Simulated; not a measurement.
# Nb2S2C, PBE with spin-orbit coupling: a self-consistent calculation at fixed positions

Program: an electronic-structure code (development build), plane waves with its own PAW datasets. The cell matches entry 1532142 of the Crystallography Open Database, at 0.997 times its volume per atom.

## Input

Lengths are in Å, energies in eV and positions fractional. Keys for the starting density, mixing and convergence are left out.

```yaml
crystal:
  lattice:
    - [3.265777, 0.0, 0.0]
    - [-1.632888, 2.828249, 0.0]
    - [0.0, 0.0, 8.538573]
  atoms:
    - { symbol: Nb, position: [0.3333, 0.6667, 0.141], spin: 1, spin_axis: [0.0, 0.0, 1.0] }
    - { symbol: Nb, position: [0.6667, 0.3333, 0.859], spin: 1, spin_axis: [0.0, 0.0, 1.0] }
    - { symbol: S, position: [0.3333, 0.6667, 0.667] }
    - { symbol: S, position: [0.6667, 0.3333, 0.333] }
    - { symbol: C, position: [0.0, 0.0, 0.0] }
kpoints:
  mp_grid: { grid: [6, 6, 2], shift: [0.0, 0.0, 0.5] }
magnetization:
  noncollinear: true
  spin_orbit: true
scf:
  occupations: { method: fermi_dirac }
hamiltonian:
  pseudopotentials: { kind: paw_fr }
  xc: pbe
basis:
  ecutwfc: 420
```

## Result

- Free energy: -11166.1703 eV per cell, -2233.2341 eV per atom (its zero depends on the PAW datasets)
- Energy extrapolated to zero smearing: -11166.1442 eV per cell
- Valence electrons: 42
- k-points at the start of the run: 21
- Spin: spinor wavefunctions, with every site's spin moment under 0.01 μB

Electrons near each atom are the smooth valence density's integral over a sphere (radii in Å: Nb 1.40, S 1.32, C 1.06). The spheres may overlap, only waves up to 11 Å⁻¹ are summed, and the values aren't ionic charges.

| Atom | Electrons |
|---|---|
| Nb 1 | 11.58 |
| Nb 2 | 11.58 |
| S 3 | 5.40 |
| S 4 | 5.40 |
| C 5 | 3.98 |

Long-wave Fourier components of the smooth valence density, as its integral over the cell times exp(-iG·r), in electrons:

| h k l | d, Å | Re | Im |
|---|---|---|---|
| 0 0 1 | 8.539 | 13.3 | 0.00 |
| 0 0 2 | 4.269 | -4.53 | 0.00 |
| 0 0 3 | 2.846 | -4.19 | 0.00 |
| 0 1 0 | 2.828 | -6.43 | 0.00 |
| 1 0 0 | 2.828 | -6.43 | 0.00 |
| 1 -1 0 | 2.828 | -6.44 | 0.00 |
| 0 1 1 | 2.685 | 4.12 | 0.00 |
| 0 1 -1 | 2.685 | -5.32 | 0.00 |
| 1 0 1 | 2.685 | -5.32 | 0.00 |
| 1 0 -1 | 2.685 | 4.12 | 0.00 |
| 1 -1 1 | 2.685 | 4.11 | 0.00 |
| 1 -1 -1 | 2.685 | -5.32 | 0.00 |
| 0 1 2 | 2.358 | 14.0 | 0.00 |
| 0 1 -2 | 2.358 | -7.08 | 0.00 |

This state isn't known to be the ground state.
